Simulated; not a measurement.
# AuGd, PBE with spin-orbit coupling: a self-consistent calculation at fixed positions

Program: an electronic-structure code (development build), plane waves with its own PAW datasets. The cell is a known structure type with other elements put in, then strained and with its atoms displaced. It was generated, and needn't be a real material.

## Input

Lengths are in Å, energies in eV and positions fractional. Keys for the starting density, mixing and convergence are left out.

```yaml
crystal:
  lattice:
    - [0.022395, 2.808971, 2.815561]
    - [2.789922, 0.092896, 2.74506]
    - [2.818444, 2.766992, 0.064374]
  atoms:
    - { symbol: Au, position: [0.502997, 0.466708, 0.520302] }
    - { symbol: Gd, position: [0.040295, 0.963029, 0.989613], spin: 7, spin_axis: [0.00563, 0.70627, 0.70792] }
kpoints:
  mp_grid: { grid: [6, 6, 6], shift: [0.0, 0.0, 0.0] }
magnetization:
  noncollinear: true
  spin_orbit: true
scf:
  occupations: { method: fermi_dirac }
hamiltonian:
  pseudopotentials: { kind: paw_fr }
  xc: pbe
basis:
  ecutwfc: 420
```

## Result

- Free energy: -22529.7227 eV per cell, -11264.8613 eV per atom (its zero depends on the PAW datasets)
- Energy extrapolated to zero smearing: -22529.6956 eV per cell
- Valence electrons: 37
- k-points at the start of the run: 216
- Spin: spinor wavefunctions
- Total spin moment of the cell: about (3.4, 4.7, 4.2) μB

Electrons near each atom are the smooth valence density's integral over a sphere (radii in Å: Au 1.40, Gd 1.40). The spheres may overlap, only waves up to 11 Å⁻¹ are summed, and the values aren't ionic charges. The spin moments are the program's own, under a smooth weight round each atom that overlaps its neighbours', so an atom can show some of a neighbour's spin and they needn't add up to the total.

| Atom | Electrons | Spin moment (x, y, z), μB |
|---|---|---|
| Au 1 | 18.20 | 0.03, 0.04, 0.04 |
| Gd 2 | 16.03 | 3.10, 4.36, 3.88 |

Long-wave Fourier components of the smooth valence density, as the integral over the cell of the density times exp(-iG·r), in electrons:

| h k l | d, Å | Re | Im |
|---|---|---|---|
| 1 1 1 | 3.257 | -1.35 | -0.29 |
| 1 0 0 | 3.222 | -1.70 | -2.56 |
| 0 0 1 | 3.156 | -1.24 | 2.28 |
| 0 1 0 | 3.113 | -1.33 | -0.03 |
| 0 1 1 | 2.793 | 20.2 | 3.74 |
| 1 1 0 | 2.746 | 20.1 | 1.84 |
| 1 0 1 | 2.739 | 20.0 | -3.34 |
| 2 1 1 | 1.988 | 13.2 | -1.03 |
| 1 1 2 | 1.974 | 13.1 | 0.25 |
| 1 0 -1 | 1.961 | 12.7 | -1.23 |
| 1 2 1 | 1.955 | 12.5 | 3.52 |
| 1 -1 0 | 1.938 | 11.9 | -4.38 |
| 0 1 -1 | 1.893 | 11.8 | 3.09 |
| 1 2 2 | 1.694 | -0.41 | 0.88 |

This state isn't known to be the ground state.
